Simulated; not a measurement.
# Sn6Gd2, PBE: a self-consistent calculation at fixed positions

Program: an electronic-structure code (development build), plane waves with its own PAW datasets. The cell is strained, with displaced atoms. It was generated, and needn't be a real material.

## Input

Lengths are in Å, energies in eV and positions fractional. Keys for the starting density, mixing and convergence are left out.

```yaml
crystal:
  lattice:
    - [9.436827, 0.002684, -0.009142]
    - [0.001342, 4.694013, 0.002225]
    - [-0.004571, 0.002225, 4.715243]
  atoms:
    - { symbol: Sn, position: [0.994644, 0.359571, 0.475097] }
    - { symbol: Sn, position: [0.491927, 0.511517, 0.487754] }
    - { symbol: Sn, position: [0.25738, 0.009325, 0.465262] }
    - { symbol: Sn, position: [0.732945, 0.077972, 0.45378] }
    - { symbol: Sn, position: [0.241355, 0.548128, 0.050236] }
    - { symbol: Sn, position: [0.768091, 0.471594, 0.031258] }
    - { symbol: Gd, position: [0.996346, 0.054012, 0.006734] }
    - { symbol: Gd, position: [0.500488, 0.098722, 0.007685] }
kpoints:
  mp_grid: { grid: [2, 4, 4], shift: [0.5, 0.5, 0.0] }
magnetization:
  spin_polarized: false
scf:
  occupations: { method: fermi_dirac }
  lower_state_search: "off"
hamiltonian:
  pseudopotentials: { kind: paw }
  xc: pbe
basis:
  ecutwfc: 420
```

## Result

- Free energy: -54797.2246 eV per cell, -6849.6531 eV per atom (its zero depends on the PAW datasets)
- Energy extrapolated to zero smearing: -54796.4287 eV per cell
- Valence electrons: 120
- k-points at the start of the run: 16
- Spin: not polarised

Electrons near each atom are the smooth valence density's integral over a sphere (radii in Å: Sn 1.40, Gd 1.40). The spheres may overlap, only waves up to 11 Å⁻¹ are summed, and the values aren't ionic charges.

| Atom | Electrons |
|---|---|
| Sn 1 | 12.46 |
| Sn 2 | 12.26 |
| Sn 3 | 12.28 |
| Sn 4 | 12.36 |
| Sn 5 | 12.24 |
| Sn 6 | 12.34 |
| Gd 7 | 16.07 |
| Gd 8 | 15.94 |

Long-wave Fourier components of the smooth valence density, as its integral over the cell times exp(-iG·r), in electrons:

| h k l | d, Å | Re | Im |
|---|---|---|---|
| 1 0 0 | 9.437 | 0.20 | 0.09 |
| 2 0 0 | 4.718 | 6.82 | 2.35 |
| 0 0 1 | 4.715 | 6.38 | -14.8 |
| 0 1 0 | 4.694 | 6.14 | -25.0 |
| 1 0 -1 | 4.221 | 3.76 | 1.75 |
| 1 0 1 | 4.215 | 2.86 | 0.32 |
| 1 1 0 | 4.204 | 11.8 | -5.80 |
| 1 -1 0 | 4.202 | -7.21 | 4.07 |
| 2 0 -1 | 3.338 | 5.41 | -4.63 |
| 2 0 1 | 3.332 | 5.20 | 6.68 |
| 2 1 0 | 3.329 | 6.32 | -16.0 |
| 0 1 1 | 3.328 | -0.82 | 1.78 |
| 2 -1 0 | 3.327 | 5.58 | 10.6 |
| 0 1 -1 | 3.325 | 3.90 | 0.32 |

This state isn't known to be the ground state.
